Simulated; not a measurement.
# Al6ZrEr, PBE: a self-consistent calculation at fixed positions

Program: an electronic-structure code (development build), plane waves with its own PAW datasets. The cell is a crystal's, with a point defect. It was generated, and needn't be a real material.

## Input

Lengths are in Å, energies in eV and positions fractional. Keys for the starting density, mixing and convergence are left out.

```yaml
crystal:
  lattice:
    - [0.049706, 3.871258, 0.048954]
    - [4.278314, 0.049706, 0.036327]
    - [2.085517, 1.854705, -8.758313]
  atoms:
    - { symbol: Al, position: [0.454076, 0.960645, 0.043216] }
    - { symbol: Al, position: [0.037361, 0.475873, 0.983567] }
    - { symbol: Al, position: [0.777342, 0.263637, 0.487585] }
    - { symbol: Al, position: [0.259803, 0.772412, 0.520334] }
    - { symbol: Al, position: [0.418235, 0.387478, 0.301368] }
    - { symbol: Al, position: [0.704643, 0.628727, 0.745333] }
    - { symbol: Zr, position: [0.178082, 0.173111, 0.741048] }
    - { symbol: Er, position: [0.909349, 0.966637, 0.244099] }
kpoints:
  mp_grid: { grid: [5, 4, 2], shift: [0.5, 0.5, 0.0] }
magnetization:
  spin_polarized: false
scf:
  occupations: { method: fermi_dirac }
  lower_state_search: "off"
hamiltonian:
  pseudopotentials: { kind: paw }
  xc: pbe
basis:
  ecutwfc: 420
```

## Result

- Free energy: -19495.4902 eV per cell, -2436.9363 eV per atom (its zero depends on the PAW datasets)
- Energy extrapolated to zero smearing: -19495.1990 eV per cell
- Valence electrons: 52
- k-points at the start of the run: 20
- Spin: not polarised

Electrons near each atom are the smooth valence density's integral over a sphere (radii in Å: Al 1.40, Zr 1.40, Er 1.40). The spheres may overlap, only waves up to 11 Å⁻¹ are summed, and the values aren't ionic charges.

| Atom | Electrons |
|---|---|
| Al 1 | 2.14 |
| Al 2 | 2.09 |
| Al 3 | 2.32 |
| Al 4 | 2.20 |
| Al 5 | 2.28 |
| Al 6 | 2.21 |
| Zr 7 | 10.15 |
| Er 8 | 20.38 |

Long-wave Fourier components of the smooth valence density, as its integral over the cell times exp(-iG·r), in electrons:

| h k l | d, Å | Re | Im |
|---|---|---|---|
| 0 0 1 | 8.798 | -0.81 | -10.0 |
| 0 0 2 | 4.399 | -23.3 | -2.09 |
| 0 1 0 | 4.172 | 18.9 | -3.48 |
| 0 1 1 | 4.140 | 9.44 | -12.7 |
| 1 0 0 | 3.799 | 16.2 | 2.12 |
| 1 0 1 | 3.760 | 14.8 | -9.42 |
| 0 1 -1 | 3.484 | -7.62 | 13.4 |
| 0 1 2 | 3.428 | -17.1 | 0.11 |
| 1 0 -1 | 3.267 | -12.7 | 9.74 |
| 1 0 2 | 3.194 | -14.8 | -4.31 |
| 0 0 3 | 2.933 | -0.35 | 8.17 |
| 1 1 1 | 2.905 | 14.0 | -13.3 |
| 1 -1 0 | 2.836 | 17.7 | 4.59 |
| 1 1 0 | 2.783 | 6.62 | 5.07 |

This state isn't known to be the ground state.
